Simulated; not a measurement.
# Cl8Li6Ir, a composed functional: a self-consistent calculation at fixed positions

Program: an electronic-structure code (development build), plane waves with its own PAW datasets. The cell is a known structure type with other elements put in, at an estimated volume. It was generated, and needn't be a real material.

## Input

Lengths are in Å, energies in eV and positions fractional. Keys for the starting density, mixing and convergence are left out.

```yaml
crystal:
  lattice:
    - [0.0, 5.097571, 5.097571]
    - [5.097571, 0.0, 5.097571]
    - [5.097571, 5.097571, 0.0]
  atoms:
    - { symbol: Cl, position: [0.757, 0.243, 0.243] }
    - { symbol: Cl, position: [0.243, 0.757, 0.243] }
    - { symbol: Cl, position: [0.243, 0.757, 0.757] }
    - { symbol: Cl, position: [0.757, 0.243, 0.757] }
    - { symbol: Cl, position: [0.243, 0.243, 0.757] }
    - { symbol: Cl, position: [0.757, 0.757, 0.243] }
    - { symbol: Cl, position: [0.25, 0.25, 0.25] }
    - { symbol: Cl, position: [0.75, 0.75, 0.75] }
    - { symbol: Li, position: [0.5, 0.0, 0.0] }
    - { symbol: Li, position: [0.5, 0.0, 0.5] }
    - { symbol: Li, position: [0.0, 0.5, 0.5] }
    - { symbol: Li, position: [0.0, 0.5, 0.0] }
    - { symbol: Li, position: [0.5, 0.5, 0.0] }
    - { symbol: Li, position: [0.0, 0.0, 0.5] }
    - { symbol: Ir, position: [0.0, 0.0, 0.0] }
kpoints:
  mp_grid: { grid: [3, 3, 3], shift: [0.0, 0.0, 0.0] }
magnetization:
  spin_polarized: false
scf:
  occupations: { method: fermi_dirac }
  lower_state_search: "off"
hamiltonian:
  pseudopotentials: { kind: paw }
  xc: { exchange: { slater: 0.63, b88: 0.37 }, correlation: vwn5 }
basis:
  ecutwfc: 420
```

## Result

- Free energy: -21581.5245 eV per cell, -1438.7683 eV per atom (its zero depends on the PAW datasets)
- Energy extrapolated to zero smearing: -21581.4567 eV per cell
- Valence electrons: 91
- k-points at the start of the run: 4
- Spin: not polarised

Electrons near each atom are the smooth valence density's integral over a sphere (radii in Å: Cl 1.28, Li 1.40, Ir 1.40). The spheres may overlap, only waves up to 11 Å⁻¹ are summed, and the values aren't ionic charges.

| Atom | Electrons |
|---|---|
| Cl 1 | 6.26 |
| Cl 2 | 6.26 |
| Cl 3 | 6.26 |
| Cl 4 | 6.26 |
| Cl 5 | 6.26 |
| Cl 6 | 6.26 |
| Cl 7 | 6.27 |
| Cl 8 | 6.27 |
| Li 9 | 2.68 |
| Li 10 | 2.68 |
| Li 11 | 2.68 |
| Li 12 | 2.68 |
| Li 13 | 2.68 |
| Li 14 | 2.68 |
| Ir 15 | 15.86 |

Long-wave Fourier components of the smooth valence density, as its integral over the cell times exp(-iG·r), in electrons:

| h k l | d, Å | Re | Im |
|---|---|---|---|
| 1 1 1 | 5.886 | 16.1 | 0.00 |
| 0 0 1 | 5.886 | 16.1 | 0.00 |
| 0 1 0 | 5.886 | 16.1 | 0.00 |
| 1 0 0 | 5.886 | 16.1 | 0.00 |
| 0 1 1 | 5.098 | 9.24 | 0.00 |
| 1 0 1 | 5.098 | 9.24 | 0.00 |
| 1 1 0 | 5.098 | 9.24 | 0.00 |
| 0 1 -1 | 3.604 | 7.73 | 0.00 |
| 1 0 -1 | 3.604 | 7.73 | 0.00 |
| 1 1 2 | 3.604 | 7.73 | 0.00 |
| 1 2 1 | 3.604 | 7.73 | 0.00 |
| 1 -1 0 | 3.604 | 7.73 | 0.00 |
| 2 1 1 | 3.604 | 7.73 | 0.00 |
| 0 1 2 | 3.074 | 9.86 | 0.00 |

This state isn't known to be the ground state.
